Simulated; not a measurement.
# Os2LuSi2, PBE: a self-consistent calculation at fixed positions

Program: an electronic-structure code (development build), plane waves with its own PAW datasets. The cell is strained, with displaced atoms. It was generated, and needn't be a real material.

## Input

Lengths are in Å, energies in eV and positions fractional. Keys for the starting density, mixing and convergence are left out.

```yaml
crystal:
  lattice:
    - [0.041509, 4.149567, 0.11622]
    - [4.115701, 0.041509, -0.015065]
    - [2.096109, 1.960502, -4.968312]
  atoms:
    - { symbol: Os, position: [0.752186, 0.264848, 0.486239] }
    - { symbol: Os, position: [0.240129, 0.759153, 0.507861] }
    - { symbol: Lu, position: [0.995891, 0.968852, 0.010079] }
    - { symbol: Si, position: [0.39215, 0.363497, 0.252984] }
    - { symbol: Si, position: [0.632756, 0.636475, 0.745203] }
kpoints:
  mp_grid: { grid: [5, 5, 4], shift: [0.5, 0.0, 0.5] }
magnetization:
  spin_polarized: false
scf:
  occupations: { method: methfessel_paxton, width: 0.0218 }
  lower_state_search: "off"
hamiltonian:
  pseudopotentials: { kind: paw }
  xc: pbe
basis:
  ecutwfc: 420
```

## Result

- Free energy: -38776.0188 eV per cell, -7755.2038 eV per atom (its zero depends on the PAW datasets)
- Energy extrapolated to zero smearing: -38776.0188 eV per cell
- Valence electrons: 65
- k-points at the start of the run: 50
- Spin: not polarised

Electrons near each atom are the smooth valence density's integral over a sphere (radii in Å: Os 1.40, Lu 1.40, Si 1.40). The spheres may overlap, only waves up to 11 Å⁻¹ are summed, and the values aren't ionic charges.

| Atom | Electrons |
|---|---|
| Os 1 | 15.13 |
| Os 2 | 15.10 |
| Lu 3 | 22.78 |
| Si 4 | 4.12 |
| Si 5 | 4.01 |

Long-wave Fourier components of the smooth valence density, as its integral over the cell times exp(-iG·r), in electrons:

| h k l | d, Å | Re | Im |
|---|---|---|---|
| 0 0 1 | 5.013 | -4.75 | -1.84 |
| 1 0 0 | 3.907 | 17.6 | 0.74 |
| 0 1 1 | 3.817 | 15.3 | 2.63 |
| 0 1 0 | 3.796 | 16.2 | 3.80 |
| 1 0 1 | 3.758 | 17.5 | -0.52 |
| 1 1 1 | 2.950 | 0.94 | 3.12 |
| 1 -1 0 | 2.891 | 1.03 | -4.80 |
| 1 0 -1 | 2.674 | 15.3 | 1.31 |
| 0 1 2 | 2.604 | 18.4 | 1.02 |
| 0 1 -1 | 2.584 | 17.4 | 3.87 |
| 1 1 0 | 2.581 | 30.3 | 2.65 |
| 1 -1 -1 | 2.553 | 30.3 | -0.41 |
| 1 0 2 | 2.534 | 14.7 | -1.71 |
| 0 0 2 | 2.506 | 28.3 | -1.39 |

This state isn't known to be the ground state.
